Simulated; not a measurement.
# ReO6MgSr2, a composed functional: a self-consistent calculation at fixed positions

Program: an electronic-structure code (development build), plane waves with its own PAW datasets. The cell is a slab in vacuum. It was generated, and needn't be a real material.

## Input

Lengths are in Å, energies in eV and positions fractional. Keys for the starting density, mixing and convergence are left out.

```yaml
crystal:
  lattice:
    - [5.548285, 0.0, 0.0]
    - [-2.697905, 4.859602, 0.0]
    - [0.0, 0.0, 11.623266]
  atoms:
    - { symbol: Re, position: [0.228007, 0.775472, 0.243475], spin: 2.0 }
    - { symbol: O, position: [0.522569, 0.963585, 0.335095] }
    - { symbol: O, position: [0.027715, 0.948481, 0.35586] }
    - { symbol: O, position: [0.888179, 0.668955, 0.16131] }
    - { symbol: O, position: [0.434184, 0.628198, 0.151092] }
    - { symbol: Mg, position: [0.558076, 0.475417, 0.049141] }
    - { symbol: O, position: [0.096117, 0.502315, 0.337637] }
    - { symbol: O, position: [0.352842, 0.09777, 0.147343] }
    - { symbol: Sr, position: [0.907758, 0.133978, 0.141007] }
    - { symbol: Sr, position: [0.537273, 0.48438, 0.357505] }
kpoints:
  mp_grid: { grid: [4, 4, 1], shift: [0.0, 0.5, 0.0] }
magnetization:
  spin_polarized: true
scf:
  occupations: { method: fermi_dirac, width: 0.0108 }
hamiltonian:
  pseudopotentials: { kind: paw }
  xc: { exchange: r2scan, correlation: pbe }
basis:
  ecutwfc: 500
```

## Result

- Free energy: -23329.9804 eV per cell, -2332.9980 eV per atom (its zero depends on the PAW datasets)
- Energy extrapolated to zero smearing: -23329.9804 eV per cell
- Valence electrons: 81
- k-points at the start of the run: 8
- Spin: collinear
- Total spin moment of the cell: about 1.0 μB

Electrons near each atom are the smooth valence density's integral over a sphere (radii in Å: Re 1.40, O 0.95, Mg 1.40, Sr 1.40). The spheres may overlap, only waves up to 11 Å⁻¹ are summed, and the values aren't ionic charges. The spin moments are the program's own, from other spheres that don't overlap.

| Atom | Electrons | Spin moment, μB |
|---|---|---|
| Re 1 | 14.91 | 0.05 |
| O 2 | 5.75 | 0.02 |
| O 3 | 5.56 | 0.01 |
| O 4 | 5.77 | -0.01 |
| O 5 | 5.80 | 0.01 |
| Mg 6 | 9.59 | 0.03 |
| O 7 | 5.85 | 0.01 |
| O 8 | 5.76 | 0.00 |
| Sr 9 | 7.98 | 0.01 |
| Sr 10 | 7.96 | 0.00 |

Long-wave Fourier components of the smooth valence density, as its integral over the cell times exp(-iG·r), in electrons:

| h k l | d, Å | Re | Im |
|---|---|---|---|
| 0 0 1 | 11.623 | 10.1 | -61.1 |
| 0 0 2 | 5.812 | -21.0 | -6.35 |
| 0 1 0 | 4.860 | -5.38 | 12.8 |
| 1 0 0 | 4.851 | -6.70 | -9.19 |
| 1 -1 0 | 4.786 | 2.14 | -6.36 |
| 0 1 1 | 4.484 | 8.14 | -2.13 |
| 0 1 -1 | 4.484 | -18.1 | -2.36 |
| 1 0 1 | 4.477 | -16.3 | 4.67 |
| 1 0 -1 | 4.477 | 5.18 | 2.15 |
| 1 -1 1 | 4.425 | 2.97 | 1.68 |
| 1 -1 -1 | 4.425 | 10.0 | -7.18 |
| 0 0 3 | 3.874 | 3.49 | -8.64 |
| 0 1 2 | 3.728 | -8.80 | -11.5 |
| 0 1 -2 | 3.728 | -5.70 | -13.7 |

This state isn't known to be the ground state.
